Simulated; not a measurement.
# KAsF6, r2SCAN with spin-orbit coupling: a self-consistent calculation at fixed positions

Program: an electronic-structure code (development build), plane waves with its own PAW datasets. The cell is strained, with displaced atoms. It was generated, and needn't be a real material.

## Input

Lengths are in Å, energies in eV and positions fractional. Keys for the starting density, mixing and convergence are left out.

```yaml
crystal:
  lattice:
    - [3.704596, 2.155532, 2.48802]
    - [-3.779697, 2.220195, 2.545248]
    - [0.018449, -4.361322, 2.504023]
  atoms:
    - { symbol: K, position: [0.499694, 0.4645, 0.448286] }
    - { symbol: As, position: [0.989462, 0.98467, 0.013898] }
    - { symbol: F, position: [0.332749, 0.217313, 0.941609] }
    - { symbol: F, position: [0.884574, 0.261877, 0.202572] }
    - { symbol: F, position: [0.228736, 0.94207, 0.271458] }
    - { symbol: F, position: [0.738467, 0.751254, 0.027221] }
    - { symbol: F, position: [0.066943, 0.717918, 0.786578] }
    - { symbol: F, position: [0.825484, 0.077292, 0.730652] }
kpoints:
  mp_grid: { grid: [4, 4, 4], shift: [0.5, 0.5, 0.5] }
magnetization:
  noncollinear: true
  spin_orbit: true
scf:
  occupations: { method: methfessel_paxton, width: 0.0836 }
hamiltonian:
  pseudopotentials: { kind: paw_fr }
  xc: r2scan
basis:
  ecutwfc: 500
```

## Result

- Free energy: -11264.1347 eV per cell, -1408.0168 eV per atom (its zero depends on the PAW datasets)
- Energy extrapolated to zero smearing: -11264.1347 eV per cell
- Valence electrons: 66
- k-points at the start of the run: 32
- Spin: spinor wavefunctions, with every site's spin moment under 0.01 μB

Electrons near each atom are the smooth valence density's integral over a sphere (radii in Å: K 1.40, As 1.40, F 0.96). The spheres may overlap, only waves up to 11 Å⁻¹ are summed, and the values aren't ionic charges.

| Atom | Electrons |
|---|---|
| K 1 | 7.80 |
| As 2 | 17.42 |
| F 3 | 6.68 |
| F 4 | 6.77 |
| F 5 | 6.81 |
| F 6 | 6.88 |
| F 7 | 6.79 |
| F 8 | 6.82 |

Long-wave Fourier components of the smooth valence density, as the integral over the cell of the density times exp(-iG·r), in electrons:

| h k l | d, Å | Re | Im |
|---|---|---|---|
| 0 1 0 | 4.979 | 16.7 | -1.16 |
| 0 0 1 | 4.934 | 19.7 | -1.76 |
| 1 0 0 | 4.873 | 16.0 | 2.48 |
| 0 1 -1 | 3.799 | 19.6 | 1.95 |
| 1 0 -1 | 3.743 | 17.3 | -0.54 |
| 1 -1 0 | 3.741 | 17.9 | -5.73 |
| 1 1 0 | 3.271 | 16.2 | 3.61 |
| 0 1 1 | 3.270 | 10.9 | 2.39 |
| 1 0 1 | 3.245 | 12.2 | 5.08 |
| 1 1 -1 | 3.007 | 12.3 | 5.48 |
| 1 -1 1 | 2.986 | 10.7 | -2.12 |
| 1 -1 -1 | 2.977 | 14.1 | -1.97 |
| 1 1 1 | 2.512 | -19.9 | -1.17 |
| 0 2 0 | 2.490 | -0.16 | -0.39 |

This state isn't known to be the ground state.
